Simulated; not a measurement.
# AuNaBa4O8, PBE: a self-consistent calculation at fixed positions

Program: an electronic-structure code (development build), plane waves with its own PAW datasets. The cell is strained, with displaced atoms. It was generated, and needn't be a real material.

## Input

Lengths are in Å, energies in eV and positions fractional. Keys for the starting density, mixing and convergence are left out.

```yaml
crystal:
  lattice:
    - [0.037407, 6.030707, -0.045667]
    - [5.84975, 0.037407, 0.002725]
    - [2.940047, 3.093233, -7.763555]
  atoms:
    - { symbol: Au, position: [0.995966, 0.004258, 0.991252] }
    - { symbol: Na, position: [0.500722, 0.508042, 0.002137] }
    - { symbol: Ba, position: [0.616092, 0.128264, 0.765835] }
    - { symbol: Ba, position: [0.128504, 0.604221, 0.762745] }
    - { symbol: Ba, position: [0.371574, 0.879382, 0.233833] }
    - { symbol: Ba, position: [0.877617, 0.378131, 0.240289] }
    - { symbol: O, position: [0.347298, 0.353515, 0.297873] }
    - { symbol: O, position: [0.640148, 0.650213, 0.704202] }
    - { symbol: O, position: [0.244461, 0.241877, 0.497544] }
    - { symbol: O, position: [0.740163, 0.729258, 0.514109] }
    - { symbol: O, position: [0.227715, 0.238425, 0.991033] }
    - { symbol: O, position: [0.242857, 0.768501, 0.99682] }
    - { symbol: O, position: [0.77018, 0.766765, 0.002838] }
    - { symbol: O, position: [0.767385, 0.239775, 0.996703] }
kpoints:
  mp_grid: { grid: [3, 4, 3], shift: [0.5, 0.0, 0.0] }
magnetization:
  spin_polarized: false
scf:
  occupations: { method: fermi_dirac }
  lower_state_search: "off"
hamiltonian:
  pseudopotentials: { kind: paw }
  xc: pbe
basis:
  ecutwfc: 420
```

## Result

- Free energy: -42976.1043 eV per cell, -3069.7217 eV per atom (its zero depends on the PAW datasets)
- Energy extrapolated to zero smearing: -42976.1032 eV per cell
- Valence electrons: 116
- k-points at the start of the run: 19
- Spin: not polarised

Electrons near each atom are the smooth valence density's integral over a sphere (radii in Å: Au 1.40, Na 1.40, Ba 1.40, O 0.95). The spheres may overlap, only waves up to 11 Å⁻¹ are summed, and the values aren't ionic charges.

| Atom | Electrons |
|---|---|
| Au 1 | 18.56 |
| Na 2 | 8.65 |
| Ba 3 | 7.36 |
| Ba 4 | 7.36 |
| Ba 5 | 7.35 |
| Ba 6 | 7.34 |
| O 7 | 5.56 |
| O 8 | 5.64 |
| O 9 | 5.48 |
| O 10 | 5.56 |
| O 11 | 5.67 |
| O 12 | 5.64 |
| O 13 | 5.69 |
| O 14 | 5.68 |

Long-wave Fourier components of the smooth valence density, as its integral over the cell times exp(-iG·r), in electrons:

| h k l | d, Å | Re | Im |
|---|---|---|---|
| 0 0 1 | 7.741 | 37.1 | 1.79 |
| 1 0 1 | 5.648 | 3.74 | 0.53 |
| 1 0 0 | 5.590 | 3.31 | -0.46 |
| 0 1 0 | 5.474 | 2.26 | -0.83 |
| 0 1 1 | 5.470 | 4.60 | 0.40 |
| 1 1 1 | 4.225 | 21.3 | 0.60 |
| 1 -1 0 | 4.172 | 21.2 | 1.61 |
| 1 0 2 | 3.951 | 19.7 | 2.90 |
| 1 0 -1 | 3.892 | 18.1 | 0.23 |
| 0 1 -1 | 3.872 | 18.0 | -0.31 |
| 0 0 2 | 3.871 | 23.6 | 1.69 |
| 0 1 2 | 3.868 | 20.3 | 1.89 |
| 1 1 2 | 3.724 | 5.63 | -0.37 |
| 1 1 0 | 3.693 | 7.29 | -2.40 |

This state isn't known to be the ground state.
